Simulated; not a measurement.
# Zr2K4B4O11, r2SCAN: a self-consistent calculation at fixed positions

Program: an electronic-structure code (development build), plane waves with its own PAW datasets. The cell is a crystal's, with a point defect. It was generated, and needn't be a real material.

## Input

Lengths are in Å, energies in eV and positions fractional. Keys for the starting density, mixing and convergence are left out.

```yaml
crystal:
  lattice:
    - [7.871309, 4.546279, -0.001273]
    - [-2.621308, 4.542016, 9.5e-05]
    - [-0.001987, -3.029036, 5.800714]
  atoms:
    - { symbol: Zr, position: [0.991205, 0.998307, 0.009069] }
    - { symbol: Zr, position: [0.500199, 0.492392, 0.997093] }
    - { symbol: K, position: [0.105797, 0.312216, 0.628391] }
    - { symbol: K, position: [0.598239, 0.824467, 0.631196] }
    - { symbol: K, position: [0.398578, 0.197761, 0.385794] }
    - { symbol: K, position: [0.89819, 0.682, 0.38848] }
    - { symbol: B, position: [0.204222, 0.608484, 0.210613] }
    - { symbol: B, position: [0.711056, 0.106143, 0.211182] }
    - { symbol: B, position: [0.295229, 0.882549, 0.783555] }
    - { symbol: B, position: [0.800696, 0.403629, 0.796808] }
    - { symbol: O, position: [0.127012, 0.379235, 0.205841] }
    - { symbol: O, position: [0.626361, 0.874371, 0.210462] }
    - { symbol: O, position: [0.353142, 0.601591, 0.210211] }
    - { symbol: O, position: [0.838709, 0.102673, 0.201404] }
    - { symbol: O, position: [0.128848, 0.837228, 0.21716] }
    - { symbol: O, position: [0.624862, 0.322551, 0.207318] }
    - { symbol: O, position: [0.151523, 0.89374, 0.792647] }
    - { symbol: O, position: [0.369237, 0.113013, 0.789501] }
    - { symbol: O, position: [0.86861, 0.623441, 0.789629] }
    - { symbol: O, position: [0.36887, 0.672774, 0.783702] }
    - { symbol: O, position: [0.87759, 0.170203, 0.786136] }
kpoints:
  mp_grid: { grid: [2, 4, 3], shift: [0.0, 0.5, 0.0] }
magnetization:
  spin_polarized: false
scf:
  occupations: { method: fermi_dirac, width: 0.0502 }
  lower_state_search: "off"
hamiltonian:
  pseudopotentials: { kind: paw }
  xc: r2scan
basis:
  ecutwfc: 500
```

## Result

- Free energy: -21466.1103 eV per cell, -1022.1957 eV per atom (its zero depends on the PAW datasets)
- Energy extrapolated to zero smearing: -21466.1103 eV per cell
- Valence electrons: 138
- k-points at the start of the run: 12
- Spin: not polarised

Electrons near each atom are the smooth valence density's integral over a sphere (radii in Å: Zr 1.40, K 1.40, B 1.15, O 0.95). The spheres may overlap, only waves up to 11 Å⁻¹ are summed, and the values aren't ionic charges.

| Atom | Electrons |
|---|---|
| Zr 1 | 10.36 |
| Zr 2 | 10.19 |
| K 3 | 7.88 |
| K 4 | 7.88 |
| K 5 | 7.88 |
| K 6 | 7.88 |
| B 7 | 5.41 |
| B 8 | 6.10 |
| B 9 | 6.04 |
| B 10 | 4.41 |
| O 11 | 5.93 |
| O 12 | 5.88 |
| O 13 | 5.95 |
| O 14 | 6.16 |
| O 15 | 5.94 |
| O 16 | 5.93 |
| O 17 | 5.97 |
| O 18 | 5.95 |
| O 19 | 5.97 |
| O 20 | 6.01 |
| O 21 | 5.90 |

Long-wave Fourier components of the smooth valence density, as its integral over the cell times exp(-iG·r), in electrons:

| h k l | d, Å | Re | Im |
|---|---|---|---|
| 1 0 0 | 8.794 | 2.91 | -4.42 |
| 0 0 1 | 5.801 | 15.2 | -4.38 |
| 1 0 -1 | 5.527 | -3.86 | -2.86 |
| 0 1 0 | 4.779 | 4.50 | 2.86 |
| 0 1 -1 | 4.779 | 5.07 | -3.79 |
| 2 0 0 | 4.397 | 10.2 | 5.67 |
| 1 1 -1 | 4.396 | 9.38 | 6.35 |
| 1 -1 0 | 4.395 | 9.25 | 5.25 |
| 1 0 1 | 4.362 | 5.42 | 3.00 |
| 2 0 -1 | 4.029 | 19.8 | -0.29 |
| 1 1 0 | 4.027 | 10.3 | 2.40 |
| 1 -1 1 | 4.026 | 10.9 | 1.52 |
| 2 1 -1 | 3.419 | -3.94 | -1.91 |
| 2 -1 0 | 3.417 | -3.59 | -2.80 |

This state isn't known to be the ground state.
